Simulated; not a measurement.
# Lu2IO2, r2SCAN: a self-consistent calculation at fixed positions

Program: an electronic-structure code (development build), plane waves with its own PAW datasets. The cell is a crystal's, with a point defect. It was generated, and needn't be a real material.

## Input

Lengths are in Å, energies in eV and positions fractional. Keys for the starting density, mixing and convergence are left out.

```yaml
crystal:
  lattice:
    - [3.826408, -0.05143, -0.010926]
    - [-0.05143, 3.777935, -0.029473]
    - [-0.026019, -0.07019, 9.40176]
  atoms:
    - { symbol: Lu, position: [0.817895, 0.773166, 0.39472] }
    - { symbol: Lu, position: [0.264819, 0.251903, 0.609087] }
    - { symbol: I, position: [0.263673, 0.241084, 0.175595] }
    - { symbol: O, position: [0.749763, 0.242142, 0.489548] }
    - { symbol: O, position: [0.262079, 0.777421, 0.524024] }
kpoints:
  mp_grid: { grid: [5, 5, 2], shift: [0.0, 0.0, 0.0] }
magnetization:
  spin_polarized: false
scf:
  occupations: { method: fermi_dirac, width: 0.0445 }
  lower_state_search: "off"
hamiltonian:
  pseudopotentials: { kind: paw }
  xc: r2scan
basis:
  ecutwfc: 500
```

## Result

- Free energy: -38160.6166 eV per cell, -7632.1233 eV per atom (its zero depends on the PAW datasets)
- Energy extrapolated to zero smearing: -38160.6120 eV per cell
- Valence electrons: 79
- k-points at the start of the run: 26
- Spin: not polarised

Electrons near each atom are the smooth valence density's integral over a sphere (radii in Å: Lu 1.40, I 1.40, O 0.95). The spheres may overlap, only waves up to 11 Å⁻¹ are summed, and the values aren't ionic charges.

| Atom | Electrons |
|---|---|
| Lu 1 | 23.19 |
| Lu 2 | 23.24 |
| I 3 | 15.14 |
| O 4 | 5.88 |
| O 5 | 5.90 |

Long-wave Fourier components of the smooth valence density, as its integral over the cell times exp(-iG·r), in electrons:

| h k l | d, Å | Re | Im |
|---|---|---|---|
| 0 0 1 | 9.401 | -41.4 | -13.3 |
| 0 0 2 | 4.700 | 11.9 | -11.8 |
| 1 0 0 | 3.825 | 4.80 | -13.7 |
| 0 1 0 | 3.777 | 4.38 | -12.3 |
| 1 0 -1 | 3.551 | -17.8 | 0.83 |
| 1 0 1 | 3.536 | 8.10 | -9.23 |
| 0 1 -1 | 3.523 | -14.5 | -2.85 |
| 0 1 1 | 3.486 | 8.94 | -7.33 |
| 0 0 3 | 3.134 | -3.98 | 2.49 |
| 1 0 -2 | 2.976 | 43.5 | -2.66 |
| 0 1 -2 | 2.966 | 40.5 | 4.54 |
| 1 0 2 | 2.958 | -40.1 | 15.7 |
| 0 1 2 | 2.922 | -37.7 | 8.35 |
| 1 -1 0 | 2.725 | 32.3 | -7.34 |

This state isn't known to be the ground state.
